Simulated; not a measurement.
# Y4Te4, HSE06: a self-consistent calculation at fixed positions

Program: an electronic-structure code (development build), plane waves with its own PAW datasets. The cell is strained, with displaced atoms. It was generated, and needn't be a real material.

## Input

Lengths are in Å, energies in eV and positions fractional. Keys for the starting density, mixing and convergence are left out.

```yaml
crystal:
  lattice:
    - [-6.064568, 3.082359, 3.039756]
    - [3.039855, -3.042477, 6.054771]
    - [3.003042, 3.017804, 0.00607]
  atoms:
    - { symbol: "Y", position: [0.987905, 0.004428, 0.008417] }
    - { symbol: "Y", position: [0.997049, 0.486782, 0.482638] }
    - { symbol: "Y", position: [0.497275, 0.745773, 0.260898] }
    - { symbol: "Y", position: [0.483758, 0.231967, 0.746795] }
    - { symbol: Te, position: [0.251707, 0.367816, 0.138351] }
    - { symbol: Te, position: [0.253313, 0.87681, 0.616875] }
    - { symbol: Te, position: [0.740851, 0.129405, 0.382458] }
    - { symbol: Te, position: [0.742115, 0.618936, 0.868226] }
kpoints:
  mp_grid: { grid: [2, 2, 3], shift: [0, 0, 0] }
magnetization:
  spin_polarized: false
scf:
  occupations: { method: gaussian, width: 0.0124 }
hamiltonian:
  pseudopotentials: { kind: paw }
  xc: hse06
basis:
  ecutwfc: 420
```

## Result

The hybrid ran on the mesh above. Its free energy and density were then corrected to a 3×3×5 mesh, by adding the change that a PBE run showed between the two meshes.

- Free energy: -43353.3767 eV per cell, -5419.1721 eV per atom (its zero depends on the PAW datasets)
- Valence electrons: 108
- k-points at the start of the run: 8
- Spin: not polarised

Electrons near each atom are the smooth valence density's integral over a sphere (radii in Å: Y 1.40, Te 1.40). The spheres may overlap, only waves up to 11 Å⁻¹ are summed, and the values aren't ionic charges.

| Atom | Electrons |
|---|---|
| Y 1 | 8.86 |
| Y 2 | 8.87 |
| Y 3 | 8.88 |
| Y 4 | 8.93 |
| Te 5 | 14.36 |
| Te 6 | 14.35 |
| Te 7 | 14.36 |
| Te 8 | 14.32 |

Long-wave Fourier components of the smooth valence density, as its integral over the cell times exp(-iG·r), in electrons:

| h k l | d, Å | Re | Im |
|---|---|---|---|
| 0 1 0 | 7.309 | 0.77 | -2.25 |
| 1 0 0 | 7.039 | -1.97 | -0.27 |
| 1 -1 0 | 5.589 | -0.28 | 0.23 |
| 1 1 0 | 4.673 | -1.35 | -1.67 |
| 0 0 1 | 4.081 | -2.48 | -1.47 |
| 1 0 -1 | 4.069 | 2.07 | 2.02 |
| 0 2 0 | 3.655 | -0.47 | -1.10 |
| 0 1 -1 | 3.643 | 0.60 | -1.11 |
| 1 -1 -1 | 3.636 | 1.27 | -0.21 |
| 2 0 0 | 3.520 | -18.3 | 1.03 |
| 1 -2 0 | 3.508 | -18.2 | -0.96 |
| 0 1 1 | 3.489 | -18.3 | 1.17 |
| 1 1 -1 | 3.479 | -18.2 | 0.79 |
| 2 -1 0 | 3.417 | -0.21 | 0.57 |

This state isn't known to be the ground state.
